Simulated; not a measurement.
# Ir2Al2Br8, PBE: a self-consistent calculation at fixed positions

Program: an electronic-structure code (development build), plane waves with its own PAW datasets. The cell is a known structure type with other elements put in, at an estimated volume. It was generated, and needn't be a real material.

## Input

Lengths are in Å, energies in eV and positions fractional. Keys for the starting density, mixing and convergence are left out.

```yaml
crystal:
  lattice:
    - [5.817178, 0.0, 0.0]
    - [0.0, 5.817178, 0.0]
    - [0.0, 0.0, 10.761997]
  atoms:
    - { symbol: Ir, position: [0.5, 0.5, 0.5] }
    - { symbol: Ir, position: [0.5, 0.5, 0.0] }
    - { symbol: Al, position: [0.5, 0.0, 0.25] }
    - { symbol: Al, position: [0.0, 0.5, 0.75] }
    - { symbol: Br, position: [0.74091, 0.22883, 0.37257] }
    - { symbol: Br, position: [0.22883, 0.25909, 0.62743] }
    - { symbol: Br, position: [0.25909, 0.77117, 0.37257] }
    - { symbol: Br, position: [0.77117, 0.74091, 0.62743] }
    - { symbol: Br, position: [0.74091, 0.77117, 0.12743] }
    - { symbol: Br, position: [0.22883, 0.74091, 0.87257] }
    - { symbol: Br, position: [0.25909, 0.22883, 0.12743] }
    - { symbol: Br, position: [0.77117, 0.25909, 0.87257] }
kpoints:
  mp_grid: { grid: [3, 3, 2], shift: [0.0, 0.0, 0.5] }
magnetization:
  spin_polarized: false
scf:
  occupations: { method: fermi_dirac }
  lower_state_search: "off"
hamiltonian:
  pseudopotentials: { kind: paw }
  xc: pbe
basis:
  ecutwfc: 420
```

## Result

- Free energy: -47212.9231 eV per cell, -3934.4103 eV per atom (its zero depends on the PAW datasets)
- Energy extrapolated to zero smearing: -47212.6620 eV per cell
- Valence electrons: 96
- k-points at the start of the run: 3
- Spin: not polarised

Electrons near each atom are the smooth valence density's integral over a sphere (radii in Å: Ir 1.40, Al 1.40, Br 1.40). The spheres may overlap, only waves up to 11 Å⁻¹ are summed, and the values aren't ionic charges.

| Atom | Electrons |
|---|---|
| Ir 1 | 15.82 |
| Ir 2 | 15.82 |
| Al 3 | 2.37 |
| Al 4 | 2.37 |
| Br 5 | 6.16 |
| Br 6 | 6.16 |
| Br 7 | 6.16 |
| Br 8 | 6.16 |
| Br 9 | 6.16 |
| Br 10 | 6.16 |
| Br 11 | 6.16 |
| Br 12 | 6.16 |

Long-wave Fourier components of the smooth valence density, as its integral over the cell times exp(-iG·r), in electrons:

| h k l | d, Å | Re | Im |
|---|---|---|---|
| 0 1 0 | 5.817 | -27.5 | 0.00 |
| 1 0 0 | 5.817 | -27.5 | 0.00 |
| 0 0 2 | 5.381 | 23.7 | 0.00 |
| 0 1 1 | 5.117 | 0.00 | -5.88 |
| 0 1 -1 | 5.117 | 0.00 | 5.88 |
| 1 0 1 | 5.117 | 0.00 | 5.88 |
| 1 0 -1 | 5.117 | 0.00 | -5.88 |
| 1 1 0 | 4.113 | 22.8 | 0.00 |
| 1 -1 0 | 4.113 | 22.8 | 0.00 |
| 0 1 2 | 3.950 | -24.5 | 0.00 |
| 0 1 -2 | 3.950 | -24.5 | 0.00 |
| 1 0 2 | 3.950 | -24.5 | 0.00 |
| 1 0 -2 | 3.950 | -24.5 | 0.00 |
| 1 1 2 | 3.268 | 22.8 | 25.8 |

This state isn't known to be the ground state.
